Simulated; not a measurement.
# Ga8, a composed functional: a self-consistent calculation at fixed positions

Program: an electronic-structure code (development build), plane waves with its own PAW datasets. The cell is a slab in vacuum. It was generated, and needn't be a real material.

## Input

Lengths are in Å, energies in eV and positions fractional. Keys for the starting density, mixing and convergence are left out.

```yaml
crystal:
  lattice:
    - [4.269325, 0.0, 0.0]
    - [0.000861, -4.400325, 0.0]
    - [0.0, 0.0, 17.968258]
  atoms:
    - { symbol: Ga, position: [0.889958, 0.946782, 0.113791] }
    - { symbol: Ga, position: [0.438257, 0.939209, 0.330555] }
    - { symbol: Ga, position: [0.164673, 0.423807, 0.084858] }
    - { symbol: Ga, position: [0.761581, 0.470313, 0.295038] }
    - { symbol: Ga, position: [0.370435, 0.111427, 0.194008] }
    - { symbol: Ga, position: [0.987751, 0.121818, 0.389703] }
    - { symbol: Ga, position: [0.596392, 0.545084, 0.019589] }
    - { symbol: Ga, position: [0.167527, 0.566771, 0.21074] }
kpoints:
  mp_grid: { grid: [4, 4, 1], shift: [0.0, 0.5, 0.0] }
magnetization:
  spin_polarized: false
scf:
  occupations: { method: fermi_dirac }
  lower_state_search: "off"
hamiltonian:
  pseudopotentials: { kind: paw }
  xc: { exchange: r2scan, correlation: pbesol }
basis:
  ecutwfc: 500
```

## Result

- Free energy: -30359.0377 eV per cell, -3794.8797 eV per atom (its zero depends on the PAW datasets)
- Energy extrapolated to zero smearing: -30358.9679 eV per cell
- Valence electrons: 104
- k-points at the start of the run: 8
- Spin: not polarised

Electrons near each atom are the smooth valence density's integral over a sphere (radii in Å: Ga 1.40). The spheres may overlap, only waves up to 11 Å⁻¹ are summed, and the values aren't ionic charges.

| Atom | Electrons |
|---|---|
| Ga 1 | 12.09 |
| Ga 2 | 12.12 |
| Ga 3 | 12.42 |
| Ga 4 | 12.11 |
| Ga 5 | 12.36 |
| Ga 6 | 11.92 |
| Ga 7 | 11.89 |
| Ga 8 | 12.46 |

Long-wave Fourier components of the smooth valence density, as its integral over the cell times exp(-iG·r), in electrons:

| h k l | d, Å | Re | Im |
|---|---|---|---|
| 0 0 1 | 17.968 | 21.3 | -72.7 |
| 0 0 2 | 8.984 | -15.3 | -10.7 |
| 0 0 3 | 5.989 | 12.2 | -13.1 |
| 0 0 4 | 4.492 | -9.18 | -13.2 |
| 0 1 0 | 4.400 | -4.13 | -6.37 |
| 0 1 1 | 4.274 | -23.2 | 2.05 |
| 0 1 -1 | 4.274 | -12.8 | 6.52 |
| 1 0 0 | 4.269 | 4.41 | -5.88 |
| 1 0 1 | 4.154 | -10.8 | -7.46 |
| 1 0 -1 | 4.154 | 5.93 | 0.83 |
| 0 1 2 | 3.952 | -3.19 | 10.8 |
| 0 1 -2 | 3.952 | -7.87 | -9.53 |
| 1 0 2 | 3.856 | -9.18 | 3.54 |
| 1 0 -2 | 3.856 | 14.5 | 15.2 |

This state isn't known to be the ground state.
